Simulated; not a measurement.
# NiF6Pt, r2SCAN +U: a self-consistent calculation at fixed positions

Program: an electronic-structure code (development build), plane waves with its own PAW datasets. The cell matches entry 1536617 of the Crystallography Open Database, at 1.004 times its volume per atom.

## Input

Lengths are in Å, energies in eV and positions fractional. Keys for the starting density, mixing and convergence are left out.

```yaml
crystal:
  lattice:
    - [2.46871257, 1.42531345, 4.56686787]
    - [-2.46871257, 1.42531345, 4.56686787]
    - [0.0, -2.85062691, 4.56686787]
  atoms:
    - { symbol: Ni, position: [0.5, 0.5, 0.5], spin: 0.05 }
    - { symbol: F, position: [0.242, 0.627, 0.882] }
    - { symbol: F, position: [0.882, 0.242, 0.627] }
    - { symbol: F, position: [0.627, 0.882, 0.242] }
    - { symbol: F, position: [0.758, 0.373, 0.118] }
    - { symbol: F, position: [0.118, 0.758, 0.373] }
    - { symbol: F, position: [0.373, 0.118, 0.758] }
    - { symbol: Pt, position: [0.0, 0.0, 0.0] }
kpoints:
  mp_grid: { grid: [5, 5, 5], shift: [0.5, 0.5, 0.5] }
magnetization:
  spin_polarized: true
scf:
  occupations: { method: cold, width: 0.0635 }
  lower_state_search: "off"
hamiltonian:
  pseudopotentials: { kind: paw }
  xc: r2scan
  hubbard:
    projectors: all-electron-ortho-atomic
    sites: [{ species: Ni, l: d, u_eff: 6.4 }]
basis:
  ecutwfc: 500
```

## Result

- Free energy: -23236.9439 eV per cell, -2904.6180 eV per atom (its zero depends on the PAW datasets)
- Valence electrons: 78
- Spin: collinear
- Total spin moment of the cell: about -2.0 μB

Electrons near each atom are the smooth valence density's integral over a sphere (radii in Å: Ni 1.38, F 0.96, Pt 1.40). The spheres may overlap, only waves up to 11 Å⁻¹ are summed, and the values aren't ionic charges. The spin moments are the program's own, from other spheres that don't overlap.

| Atom | Electrons | Spin moment, μB |
|---|---|---|
| Ni 1 | 17.75 | -1.78 |
| F 2 | 6.80 | -0.02 |
| F 3 | 6.80 | -0.02 |
| F 4 | 6.80 | -0.02 |
| F 5 | 6.80 | -0.02 |
| F 6 | 6.80 | -0.02 |
| F 7 | 6.80 | -0.02 |
| Pt 8 | 17.87 | -0.02 |

Eigenvalues of the Hubbard occupation matrices (spin up; spin down):

- Ni 1 3d: 0.07 0.07 1.00 1.00 1.00; 0.99 0.99 1.00 1.00 1.00

Long-wave Fourier components of the smooth valence density, as its integral over the cell times exp(-iG·r), in electrons:

| h k l | d, Å | Re | Im |
|---|---|---|---|
| 1 1 1 | 4.567 | -1.32 | 0.00 |
| 0 0 1 | 4.082 | -0.76 | 0.00 |
| 1 0 0 | 4.082 | -0.76 | 0.00 |
| 0 1 0 | 4.082 | -0.76 | 0.00 |
| 1 0 1 | 3.627 | 31.1 | 0.00 |
| 1 1 0 | 3.627 | 31.1 | 0.00 |
| 0 1 1 | 3.627 | 31.1 | 0.00 |
| 1 1 2 | 2.673 | 18.1 | 0.00 |
| 2 1 1 | 2.673 | 18.1 | 0.00 |
| 1 2 1 | 2.673 | 18.1 | 0.00 |
| 0 1 -1 | 2.469 | 7.11 | 0.00 |
| 1 0 -1 | 2.469 | 7.11 | 0.00 |
| 1 -1 0 | 2.469 | 7.11 | 0.00 |
| 2 1 2 | 2.307 | -4.41 | 0.00 |

This state isn't known to be the ground state.
